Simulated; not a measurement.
# CrNaS2, a composed functional: a self-consistent calculation at fixed positions

Program: an electronic-structure code (development build), plane waves with its own PAW datasets. The cell is strained, with displaced atoms. It was generated, and needn't be a real material.

## Input

Lengths are in Å, energies in eV and positions fractional. Keys for the starting density, mixing and convergence are left out.

```yaml
crystal:
  lattice:
    - [-0.050299, -1.789078, 2.951973]
    - [0.778949, -3.270956, 0.02759]
    - [6.681992, 0.210554, 0.013009]
  atoms:
    - { symbol: Cr, position: [0.998015, 0.008744, 0.979143], spin: 3.0 }
    - { symbol: Na, position: [0.491439, 0.014333, 0.498345], spin: 0.0 }
    - { symbol: S, position: [0.277251, 0.430095, 0.801116], spin: 0.0 }
    - { symbol: S, position: [0.732147, 0.506832, 0.191888], spin: 0.0 }
kpoints:
  mp_grid: { grid: [6, 6, 3], shift: [0, 0, 0] }
magnetization:
  spin_polarized: true
scf:
  occupations: { method: fermi_dirac }
hamiltonian:
  pseudopotentials: { kind: paw }
  xc:
    exchange: pbe
    correlation: pbe
    exx: [{ coeff: 0.151, omega: 0.644 }, { coeff: 0.082 }]
basis:
  ecutwfc: 420
```

## Result

- Free energy: -6672.3099 eV per cell, -1668.0775 eV per atom (its zero depends on the PAW datasets)
- Energy extrapolated to zero smearing: -6672.3098 eV per cell
- Valence electrons: 35
- k-points at the start of the run: 56
- Spin: collinear
- Total spin moment of the cell: about 3.0 μB

Electrons near each atom are the smooth valence density's integral over a sphere (radii in Å: Cr 1.40, Na 1.40, S 1.32). The spheres may overlap, only waves up to 11 Å⁻¹ are summed, and the values aren't ionic charges. The spin moments are the program's own, from other spheres that don't overlap.

| Atom | Electrons | Spin moment, μB |
|---|---|---|
| Cr 1 | 13.77 | 2.60 |
| Na 2 | 8.39 | 0.00 |
| S 3 | 5.67 | -0.02 |
| S 4 | 5.53 | -0.02 |

Long-wave Fourier components of the smooth valence density, as the integral over the cell of the density times exp(-iG·r), in electrons:

| h k l | d, Å | Re | Im |
|---|---|---|---|
| 0 0 1 | 6.469 | 7.72 | 1.61 |
| 0 0 2 | 3.235 | 11.6 | 2.47 |
| 1 1 0 | 2.940 | 2.12 | -0.21 |
| 1 0 0 | 2.938 | 1.92 | -0.23 |
| 1 0 -1 | 2.847 | 10.7 | -0.54 |
| 0 1 1 | 2.846 | 2.04 | 1.09 |
| 0 1 0 | 2.804 | 10.8 | -2.02 |
| 1 1 1 | 2.792 | 10.9 | -0.26 |
| 1 1 -1 | 2.575 | 18.0 | -1.24 |
| 1 0 1 | 2.531 | 17.7 | 1.56 |
| 0 1 2 | 2.443 | 16.8 | 1.96 |
| 0 1 -1 | 2.366 | 0.08 | -1.16 |
| 1 0 -2 | 2.365 | 0.03 | -2.00 |
| 1 1 2 | 2.302 | 0.04 | 1.39 |

This state isn't known to be the ground state. A hybrid can settle in a wrong state on a partly filled d or f shell, so these values are doubtful.
